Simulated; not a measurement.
# Ta2Se3Pb2, LDA with spin-orbit coupling: a self-consistent calculation at fixed positions

Program: an electronic-structure code (development build), plane waves with its own PAW datasets. The cell is a crystal's, with a point defect. It was generated, and needn't be a real material.

## Input

Lengths are in Å, energies in eV and positions fractional. Keys for the starting density, mixing and convergence are left out.

```yaml
crystal:
  lattice:
    - [5.590438, 2.834206, -0.073391]
    - [-1.889412, 2.879123, 0.014439]
    - [-0.119361, -0.023597, 9.503044]
  atoms:
    - { symbol: Ta, position: [0.160401, 0.506249, 0.495756] }
    - { symbol: Ta, position: [0.671452, 0.007963, 0.498942] }
    - { symbol: Se, position: [0.990709, 0.014214, 0.311147] }
    - { symbol: Se, position: [0.518274, 0.486912, 0.305897] }
    - { symbol: Se, position: [0.012957, 0.000955, 0.69042] }
    - { symbol: Pb, position: [0.009493, 0.99815, 0.996042] }
    - { symbol: Pb, position: [0.498541, 0.516166, 0.997869] }
kpoints:
  mp_grid: { grid: [3, 5, 2], shift: [0.0, 0.0, 0.5] }
magnetization:
  noncollinear: true
  spin_orbit: true
scf:
  occupations: { method: fermi_dirac }
hamiltonian:
  pseudopotentials: { kind: paw_fr }
  xc: lda
total_charge: 1
basis:
  ecutwfc: 420
```

## Result

- Free energy: -58846.1481 eV per cell, -8406.5926 eV per atom (its zero depends on the PAW datasets)
- Energy extrapolated to zero smearing: -58846.0554 eV per cell
- Valence electrons: 101
- k-points at the start of the run: 15
- Spin: spinor wavefunctions, with every site's spin moment under 0.01 μB

Electrons near each atom are the smooth valence density's integral over a sphere (radii in Å: Ta 1.40, Se 1.40, Pb 1.40). The spheres may overlap, only waves up to 11 Å⁻¹ are summed, and the values aren't ionic charges.

| Atom | Electrons |
|---|---|
| Ta 1 | 10.88 |
| Ta 2 | 10.81 |
| Se 3 | 15.01 |
| Se 4 | 14.93 |
| Se 5 | 14.98 |
| Pb 6 | 11.91 |
| Pb 7 | 11.89 |

Long-wave Fourier components of the smooth valence density, as its integral over the cell times exp(-iG·r), in electrons:

| h k l | d, Å | Re | Im |
|---|---|---|---|
| 0 0 1 | 9.501 | -14.6 | -14.2 |
| 1 0 0 | 6.228 | 15.1 | 0.87 |
| 1 0 -1 | 5.265 | -9.32 | -14.6 |
| 1 0 1 | 5.154 | -2.98 | 11.4 |
| 0 0 2 | 4.750 | 10.3 | 10.5 |
| 1 0 -2 | 3.820 | -6.20 | 6.28 |
| 1 0 2 | 3.736 | -9.81 | -8.56 |
| 0 1 0 | 3.422 | 11.7 | -1.22 |
| 0 1 1 | 3.226 | -6.19 | 12.6 |
| 0 1 -1 | 3.213 | -2.67 | -9.16 |
| 0 0 3 | 3.167 | 32.3 | 5.28 |
| 1 -1 0 | 3.151 | 41.4 | 10.3 |
| 2 0 0 | 3.114 | 41.6 | -15.5 |
| 1 -1 -1 | 3.006 | 9.66 | -0.69 |

This state isn't known to be the ground state.
